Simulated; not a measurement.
# Cr2F6, PBE +U: a self-consistent calculation at fixed positions

Program: an electronic-structure code (development build), plane waves with its own PAW datasets. The cell matches entry 2102656 of the Crystallography Open Database, at 1.010 times its volume per atom.

## Input

Lengths are in Å, energies in eV and positions fractional. Keys for the starting density, mixing and convergence are left out.

```yaml
crystal:
  lattice:
    - [2.3669179, 1.3665416, 4.42027648]
    - [-2.3669179, 1.3665416, 4.42027648]
    - [0.0, -2.73308319, 4.42027648]
  atoms:
    - { symbol: Cr, position: [0.0, 0.0, 0.0], spin: 3.0 }
    - { symbol: Cr, position: [0.5, 0.5, 0.5], spin: 3.0 }
    - { symbol: F, position: [0.9014, 0.5986, 0.25], spin: 0.0 }
    - { symbol: F, position: [0.25, 0.9014, 0.5986], spin: 0.0 }
    - { symbol: F, position: [0.5986, 0.25, 0.9014], spin: 0.0 }
    - { symbol: F, position: [0.0986, 0.4014, 0.75], spin: 0.0 }
    - { symbol: F, position: [0.75, 0.0986, 0.4014], spin: 0.0 }
    - { symbol: F, position: [0.4014, 0.75, 0.0986], spin: 0.0 }
kpoints:
  mp_grid: { grid: [5, 5, 5], shift: [0.0, 0.0, 0.0] }
magnetization:
  spin_polarized: true
scf:
  occupations: { method: tetrahedron }
hamiltonian:
  pseudopotentials: { kind: paw }
  xc: pbe
  hubbard: { projectors: atomic, sites: [{ species: Cr, l: d, u_eff: 1.35 }] }
basis:
  ecutwfc: 420
```

## Result

- Free energy: -11607.9552 eV per cell, -1450.9944 eV per atom (its zero depends on the PAW datasets)
- Valence electrons: 70
- k-points at the start of the run: 19
- Spin: collinear
- Total spin moment of the cell: about 6.0 μB

Electrons near each atom are the smooth valence density's integral over a sphere (radii in Å: Cr 1.40, F 0.96). The spheres may overlap, only waves up to 11 Å⁻¹ are summed, and the values aren't ionic charges. The spin moments are the program's own, from other spheres that don't overlap.

| Atom | Electrons | Spin moment, μB |
|---|---|---|
| Cr 1 | 14.39 | 2.38 |
| Cr 2 | 14.39 | 2.38 |
| F 3 | 6.77 | 0.02 |
| F 4 | 6.77 | 0.02 |
| F 5 | 6.77 | 0.02 |
| F 6 | 6.77 | 0.02 |
| F 7 | 6.77 | 0.02 |
| F 8 | 6.77 | 0.02 |

Long-wave Fourier components of the smooth valence density, as its integral over the cell times exp(-iG·r), in electrons:

| h k l | d, Å | Re | Im |
|---|---|---|---|
| 0 1 1 | 3.487 | 21.8 | 0.00 |
| 1 1 0 | 3.487 | 21.8 | 0.00 |
| 1 0 1 | 3.487 | 21.8 | 0.00 |
| 1 2 1 | 2.578 | 15.0 | 0.00 |
| 1 1 2 | 2.578 | 15.0 | 0.00 |
| 2 1 1 | 2.578 | 15.0 | 0.00 |
| 0 1 -1 | 2.367 | 1.70 | 0.00 |
| 1 0 -1 | 2.367 | 1.70 | 0.00 |
| 1 -1 0 | 2.367 | 1.70 | 0.00 |
| 2 2 2 | 2.210 | -11.8 | 0.00 |
| 0 1 2 | 2.087 | 21.5 | 0.00 |
| 0 2 1 | 2.087 | -21.5 | 0.00 |
| 1 0 2 | 2.087 | -21.5 | 0.00 |
| 1 2 0 | 2.087 | 21.5 | 0.00 |

This state isn't known to be the ground state.
